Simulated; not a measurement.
# Ge2ThRu2, r2SCAN: a self-consistent calculation at fixed positions

Program: an electronic-structure code (development build), plane waves with its own PAW datasets. The cell is a known structure type with other elements put in, at an estimated volume. It was generated, and needn't be a real material.

## Input

Lengths are in Å, energies in eV and positions fractional. Keys for the starting density, mixing and convergence are left out.

```yaml
crystal:
  lattice:
    - [0.0, 4.232257, 0.0]
    - [4.232257, 0.0, 0.0]
    - [2.116128, 2.116128, -4.937633]
  atoms:
    - { symbol: Ge, position: [0.375, 0.375, 0.25] }
    - { symbol: Ge, position: [0.625, 0.625, 0.75] }
    - { symbol: Th, position: [0.0, 0.0, 0.0] }
    - { symbol: Ru, position: [0.75, 0.25, 0.5] }
    - { symbol: Ru, position: [0.25, 0.75, 0.5] }
kpoints:
  mp_grid: { grid: [5, 5, 4], shift: [0.5, 0.5, 0.5] }
magnetization:
  spin_polarized: false
scf:
  occupations: { method: gaussian, width: 0.1166 }
  lower_state_search: "off"
hamiltonian:
  pseudopotentials: { kind: paw }
  xc: r2scan
basis:
  ecutwfc: 500
```

## Result

- Free energy: -33635.4022 eV per cell, -6727.0804 eV per atom (its zero depends on the PAW datasets)
- Energy extrapolated to zero smearing: -33635.3935 eV per cell
- Valence electrons: 72
- k-points at the start of the run: 30
- Spin: not polarised

Electrons near each atom are the smooth valence density's integral over a sphere (radii in Å: Ge 1.40, Th 1.40, Ru 1.40). The spheres may overlap, only waves up to 11 Å⁻¹ are summed, and the values aren't ionic charges.

| Atom | Electrons |
|---|---|
| Ge 1 | 13.59 |
| Ge 2 | 13.59 |
| Th 3 | 8.50 |
| Ru 4 | 15.47 |
| Ru 5 | 15.47 |

Long-wave Fourier components of the smooth valence density, as its integral over the cell times exp(-iG·r), in electrons:

| h k l | d, Å | Re | Im |
|---|---|---|---|
| 0 0 1 | 4.938 | -18.8 | 0.00 |
| 1 0 0 | 3.890 | -9.73 | 0.00 |
| 0 1 0 | 3.890 | -9.73 | 0.00 |
| 0 1 1 | 3.890 | -9.73 | 0.00 |
| 1 0 1 | 3.890 | -9.73 | 0.00 |
| 1 1 1 | 2.993 | 3.70 | 0.00 |
| 1 -1 0 | 2.993 | 3.70 | 0.00 |
| 0 1 -1 | 2.598 | 15.2 | 0.00 |
| 1 0 -1 | 2.598 | 15.2 | 0.00 |
| 0 1 2 | 2.598 | 15.2 | 0.00 |
| 1 0 2 | 2.598 | 15.2 | 0.00 |
| 1 1 0 | 2.559 | 18.9 | 0.00 |
| 1 1 2 | 2.559 | 18.9 | 0.00 |
| 1 -1 1 | 2.559 | 18.9 | 0.00 |

This state isn't known to be the ground state.
